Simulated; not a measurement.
# Dy2C4Ni2, PBE +U: a self-consistent calculation at fixed positions

Program: an electronic-structure code (development build), plane waves with its own PAW datasets. The cell is strained, with displaced atoms. It was generated, and needn't be a real material.

## Input

Lengths are in Å, energies in eV and positions fractional. Keys for the starting density, mixing and convergence are left out.

```yaml
crystal:
  lattice:
    - [-6.981908, -0.130426, 0.133836]
    - [-0.097905, -2.259688, 3.13172]
    - [-0.015471, 2.201506, 3.088311]
  atoms:
    - { symbol: Dy, position: [0.001206, 0.996937, 0.011106], spin: 5.0 }
    - { symbol: Dy, position: [0.501636, 0.003233, 0.993895], spin: 5.0 }
    - { symbol: C, position: [0.252515, 0.141423, 0.463235] }
    - { symbol: C, position: [0.750033, 0.148263, 0.455013] }
    - { symbol: C, position: [0.255845, 0.462424, 0.148893] }
    - { symbol: C, position: [0.754409, 0.461945, 0.140887] }
    - { symbol: Ni, position: [0.249995, 0.617199, 0.62023], spin: 2.0 }
    - { symbol: Ni, position: [0.754857, 0.60679, 0.625465], spin: 2.0 }
kpoints:
  mp_grid: { grid: [3, 5, 5], shift: [0.0, 0.0, 0.5] }
magnetization:
  spin_polarized: true
scf:
  occupations: { method: cold, width: 0.1326 }
hamiltonian:
  pseudopotentials: { kind: paw }
  xc: pbe
  hubbard:
    projectors: all-electron-ortho-atomic
    sites:
      - { species: Dy, l: f, u_eff: 4.72 }
      - { species: Ni, l: d, u_eff: 2.08 }
basis:
  ecutwfc: 420
```

## Result

- Free energy: -33892.6453 eV per cell, -4236.5807 eV per atom (its zero depends on the PAW datasets)
- Energy extrapolated to zero smearing: -33892.6426 eV per cell
- Valence electrons: 92
- k-points at the start of the run: 38
- Spin: collinear
- Total spin moment of the cell: about 10.3 μB

Electrons near each atom are the smooth valence density's integral over a sphere (radii in Å: Dy 1.40, C 1.06, Ni 1.38). The spheres may overlap, only waves up to 11 Å⁻¹ are summed, and the values aren't ionic charges. The spin moments are the program's own, from other spheres that don't overlap.

| Atom | Electrons | Spin moment, μB |
|---|---|---|
| Dy 1 | 17.81 | 4.98 |
| Dy 2 | 17.81 | 4.97 |
| C 3 | 4.13 | 0.00 |
| C 4 | 4.14 | 0.00 |
| C 5 | 4.15 | -0.01 |
| C 6 | 4.21 | 0.00 |
| Ni 7 | 18.44 | 0.08 |
| Ni 8 | 18.44 | 0.07 |

Long-wave Fourier components of the smooth valence density, as its integral over the cell times exp(-iG·r), in electrons:

| h k l | d, Å | Re | Im |
|---|---|---|---|
| 1 0 0 | 6.975 | 0.43 | 0.04 |
| 0 1 0 | 3.654 | 3.81 | 13.5 |
| 0 0 1 | 3.592 | 5.02 | 14.5 |
| 2 0 0 | 3.487 | -12.1 | 0.83 |
| 1 1 0 | 3.308 | 0.46 | 0.19 |
| 1 0 -1 | 3.204 | 0.00 | 1.58 |
| 1 0 1 | 3.183 | -0.59 | -0.58 |
| 1 -1 0 | 3.170 | -1.13 | -1.46 |
| 0 1 1 | 3.108 | 20.4 | -22.1 |
| 1 1 1 | 2.879 | 0.14 | -0.91 |
| 1 -1 -1 | 2.801 | 0.02 | 1.63 |
| 2 1 0 | 2.591 | 42.4 | -13.5 |
| 2 0 -1 | 2.513 | 40.9 | 12.9 |
| 2 0 1 | 2.492 | 40.0 | -14.5 |

This state isn't known to be the ground state. An open f shell has many self-consistent states, and a run often ends in a higher one.
